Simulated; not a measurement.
# N2Fe2Cr2, a composed functional: a self-consistent calculation at fixed positions

Program: an electronic-structure code (development build), plane waves with its own PAW datasets. The cell is a known structure type with other elements put in, at an estimated volume. It was generated, and needn't be a real material.

## Input

Lengths are in Å, energies in eV and positions fractional. Keys for the starting density, mixing and convergence are left out.

```yaml
crystal:
  lattice:
    - [2.88073013, 0.0, 0.0]
    - [0.0, 2.88073013, 0.0]
    - [0.0, 0.0, 7.01069253]
  atoms:
    - { symbol: "N", position: [0.0, 0.5, 0.35], spin: 0.0 }
    - { symbol: "N", position: [0.5, 0.0, 0.65], spin: 0.0 }
    - { symbol: Fe, position: [0.0, 0.5, 0.669], spin: 4.0 }
    - { symbol: Fe, position: [0.5, 0.0, 0.331], spin: -4.0 }
    - { symbol: Cr, position: [0.0, 0.5, 0.088], spin: 3.0 }
    - { symbol: Cr, position: [0.5, 0.0, 0.912], spin: -3.0 }
kpoints:
  mp_grid: { grid: [6, 6, 3], shift: [0, 0, 0] }
magnetization:
  spin_polarized: true
scf:
  occupations: { method: fermi_dirac }
hamiltonian:
  pseudopotentials: { kind: paw }
  xc: { exchange: pbe, correlation: pbe, exx: { coeff: 0.32 } }
total_charge: 1
basis:
  ecutwfc: 420
```

## Result

- Free energy: -16496.5654 eV per cell, -2749.4276 eV per atom (its zero depends on the PAW datasets)
- Energy extrapolated to zero smearing: -16496.5623 eV per cell
- Valence electrons: 69
- k-points at the start of the run: 20
- Spin: collinear
- Total spin moment of the cell: about 0.2 μB

Electrons near each atom are the smooth valence density's integral over a sphere (radii in Å: N 1.02, Fe 1.40, Cr 1.40). The spheres may overlap, only waves up to 11 Å⁻¹ are summed, and the values aren't ionic charges. The spin moments are the program's own, from other spheres that don't overlap.

| Atom | Electrons | Spin moment, μB |
|---|---|---|
| N 1 | 5.07 | -0.06 |
| N 2 | 5.08 | 0.09 |
| Fe 3 | 15.80 | 3.76 |
| Fe 4 | 15.80 | -3.70 |
| Cr 5 | 14.17 | 2.08 |
| Cr 6 | 14.15 | -2.02 |

Long-wave Fourier components of the smooth valence density, as its integral over the cell times exp(-iG·r), in electrons:

| h k l | d, Å | Re | Im |
|---|---|---|---|
| 0 0 1 | 7.011 | 1.99 | 0.01 |
| 0 0 2 | 3.505 | -5.82 | 0.01 |
| 0 1 1 | 2.665 | -0.02 | -4.25 |
| 0 1 -1 | 2.665 | -0.02 | 4.25 |
| 1 0 1 | 2.665 | 0.02 | 4.25 |
| 1 0 -1 | 2.665 | 0.02 | -4.25 |
| 0 0 3 | 2.337 | 22.6 | 0.06 |
| 0 1 2 | 2.226 | -0.01 | 23.9 |
| 0 1 -2 | 2.226 | -0.01 | -23.9 |
| 1 0 2 | 2.226 | 0.01 | -23.9 |
| 1 0 -2 | 2.226 | 0.01 | 23.9 |
| 1 1 0 | 2.037 | -34.6 | 0.00 |
| 1 -1 0 | 2.037 | -34.6 | 0.00 |
| 1 1 1 | 1.956 | -0.64 | 0.00 |

This state isn't known to be the ground state.
